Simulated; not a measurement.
# Na4Te4Ni, a composed functional +U: a self-consistent calculation at fixed positions

Program: an electronic-structure code (development build), plane waves with its own PAW datasets. The cell is a crystal's, with a point defect. It was generated, and needn't be a real material.

## Input

Lengths are in Å, energies in eV and positions fractional. Keys for the starting density, mixing and convergence are left out.

```yaml
crystal:
  lattice:
    - [-3.138721, 0.003074, 3.128978]
    - [3.117612, -6.179941, 3.101721]
    - [3.147178, 6.215655, 3.143583]
  atoms:
    - { symbol: Na, position: [0.985279, 0.003518, 0.012195] }
    - { symbol: Na, position: [0.014849, 0.493496, 0.512435] }
    - { symbol: Na, position: [0.500125, 0.009125, 0.514967] }
    - { symbol: Na, position: [0.478283, 0.505395, 0.993781] }
    - { symbol: Te, position: [0.016582, 0.259304, 0.735447] }
    - { symbol: Te, position: [0.99383, 0.743749, 0.247199] }
    - { symbol: Te, position: [0.503705, 0.252768, 0.267305] }
    - { symbol: Te, position: [0.498393, 0.758762, 0.757958] }
    - { symbol: Ni, position: [0.049537, 0.077156, 0.423043] }
kpoints:
  mp_grid: { grid: [4, 3, 3], shift: [0.5, 0.5, 0.0] }
magnetization:
  spin_polarized: false
scf:
  occupations: { method: fermi_dirac }
  lower_state_search: "off"
hamiltonian:
  pseudopotentials: { kind: paw }
  xc: { exchange: r2scan, correlation: pbe }
  hubbard:
    projectors: all-electron-ortho-atomic
    sites: [{ species: Te, l: p, u_eff: 7.87 }]
basis:
  ecutwfc: 500
```

## Result

- Free energy: -39768.7186 eV per cell, -4418.7465 eV per atom (its zero depends on the PAW datasets)
- Energy extrapolated to zero smearing: -39768.6315 eV per cell
- Valence electrons: 118
- k-points at the start of the run: 18
- Spin: not polarised

Electrons near each atom are the smooth valence density's integral over a sphere (radii in Å: Na 1.40, Te 1.40, Ni 1.38). The spheres may overlap, only waves up to 11 Å⁻¹ are summed, and the values aren't ionic charges.

| Atom | Electrons |
|---|---|
| Na 1 | 8.23 |
| Na 2 | 8.29 |
| Na 3 | 8.49 |
| Na 4 | 8.24 |
| Te 5 | 14.44 |
| Te 6 | 14.37 |
| Te 7 | 14.25 |
| Te 8 | 13.89 |
| Ni 9 | 17.50 |

Eigenvalues of the Hubbard occupation matrices (for one spin):

- Te 5 5p: 0.80 0.93 0.95
- Te 6 5p: 0.83 0.91 0.94
- Te 7 5p: 0.75 0.92 0.94
- Te 8 5p: 0.04 0.98 0.98

Long-wave Fourier components of the smooth valence density, as its integral over the cell times exp(-iG·r), in electrons:

| h k l | d, Å | Re | Im |
|---|---|---|---|
| 0 0 1 | 7.228 | -16.9 | -7.15 |
| 0 1 0 | 7.173 | 14.0 | -9.02 |
| 0 1 -1 | 6.198 | -10.1 | 18.4 |
| 1 0 0 | 4.432 | 15.3 | -6.48 |
| 0 1 1 | 4.423 | -15.2 | 4.10 |
| 1 0 -1 | 3.781 | -12.6 | 11.8 |
| 1 -1 0 | 3.776 | 14.2 | 4.77 |
| 1 0 1 | 3.775 | -12.6 | -2.69 |
| 1 1 0 | 3.765 | 7.51 | -7.86 |
| 0 1 -2 | 3.755 | 2.80 | -13.5 |
| 0 2 -1 | 3.732 | 2.85 | 12.3 |
| 0 0 2 | 3.614 | -7.38 | 10.1 |
| 1 -1 1 | 3.607 | -26.7 | -8.47 |
| 1 1 -1 | 3.603 | -19.0 | 17.2 |

This state isn't known to be the ground state.
